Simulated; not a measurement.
# F6FeSn, PBE: a self-consistent calculation at fixed positions

Program: an electronic-structure code (development build), plane waves with its own PAW datasets. The cell is strained, with displaced atoms. It was generated, and needn't be a real material.

## Input

Lengths are in Å, energies in eV and positions fractional. Keys for the starting density, mixing and convergence are left out.

```yaml
crystal:
  lattice:
    - [5.286774, -0.001576, 0.011115]
    - [-2.644752, 4.548548, -0.015675]
    - [-2.633955, 1.506316, 4.73231]
  atoms:
    - { symbol: F, position: [0.461802, 0.996585, 0.27032] }
    - { symbol: F, position: [0.002074, 0.118648, 0.289377] }
    - { symbol: F, position: [0.83253, 0.629809, 0.204899] }
    - { symbol: F, position: [0.616958, 0.071069, 0.768392] }
    - { symbol: F, position: [0.012051, 0.755648, 0.788063] }
    - { symbol: F, position: [0.214404, 0.379521, 0.805073] }
    - { symbol: Fe, position: [0.485104, 0.510118, 0.477039], spin: 4, spin_axis: [1.0, -0.0003, 0.0021] }
    - { symbol: Sn, position: [0.988129, 0.005995, 0.003146] }
kpoints:
  mp_grid: { grid: [4, 4, 4], shift: [0.5, 0.5, 0.0] }
magnetization:
  noncollinear: true
  spin_orbit: false
scf:
  occupations: { method: cold, width: 0.0538 }
hamiltonian:
  pseudopotentials: { kind: paw }
  xc: pbe
basis:
  ecutwfc: 420
```

## Result

- Free energy: -15352.4765 eV per cell, -1919.0596 eV per atom (its zero depends on the PAW datasets)
- Energy extrapolated to zero smearing: -15352.4765 eV per cell
- Valence electrons: 72
- k-points at the start of the run: 32
- Spin: spinor wavefunctions
- Total spin moment of the cell: about (4.0, 0.0, 0.0) μB

Electrons near each atom are the smooth valence density's integral over a sphere (radii in Å: F 0.96, Fe 1.40, Sn 1.40). The spheres may overlap, only waves up to 11 Å⁻¹ are summed, and the values aren't ionic charges. The spin moments are the program's own, under a smooth weight round each atom that overlaps its neighbours', so an atom can show some of a neighbour's spin and they needn't add up to the total.

| Atom | Electrons | Spin moment (x, y, z), μB |
|---|---|---|
| F 1 | 6.64 | 0.09, 0.00, 0.00 |
| F 2 | 6.73 | 0.04, 0.00, 0.00 |
| F 3 | 6.84 | 0.02, 0.00, 0.00 |
| F 4 | 6.75 | 0.06, 0.00, 0.00 |
| F 5 | 6.63 | 0.04, 0.00, 0.00 |
| F 6 | 6.76 | 0.03, 0.00, 0.00 |
| Fe 7 | 14.40 | 3.52, 0.00, 0.01 |
| Sn 8 | 13.55 | 0.01, 0.00, 0.00 |

Long-wave Fourier components of the smooth valence density, as its integral over the cell times exp(-iG·r), in electrons:

| h k l | d, Å | Re | Im |
|---|---|---|---|
| 0 0 1 | 4.741 | 1.21 | -2.21 |
| 1 0 0 | 4.352 | 3.53 | 1.03 |
| 1 -1 -1 | 4.345 | 1.27 | 2.57 |
| 0 1 0 | 4.337 | 5.10 | 0.19 |
| 1 -1 0 | 3.856 | 19.0 | 0.76 |
| 1 0 -1 | 3.842 | 17.8 | 0.52 |
| 0 1 1 | 3.824 | 18.9 | -2.51 |
| 1 0 1 | 2.808 | 24.2 | 2.79 |
| 0 1 -1 | 2.807 | 14.0 | 3.51 |
| 1 -1 -2 | 2.799 | 26.3 | 1.51 |
| 2 -1 -1 | 2.643 | 4.09 | 5.34 |
| 1 -2 -1 | 2.631 | 5.25 | 6.65 |
| 1 1 0 | 2.629 | 5.93 | 7.08 |
| 1 -1 1 | 2.422 | -5.37 | -6.48 |

This state isn't known to be the ground state.
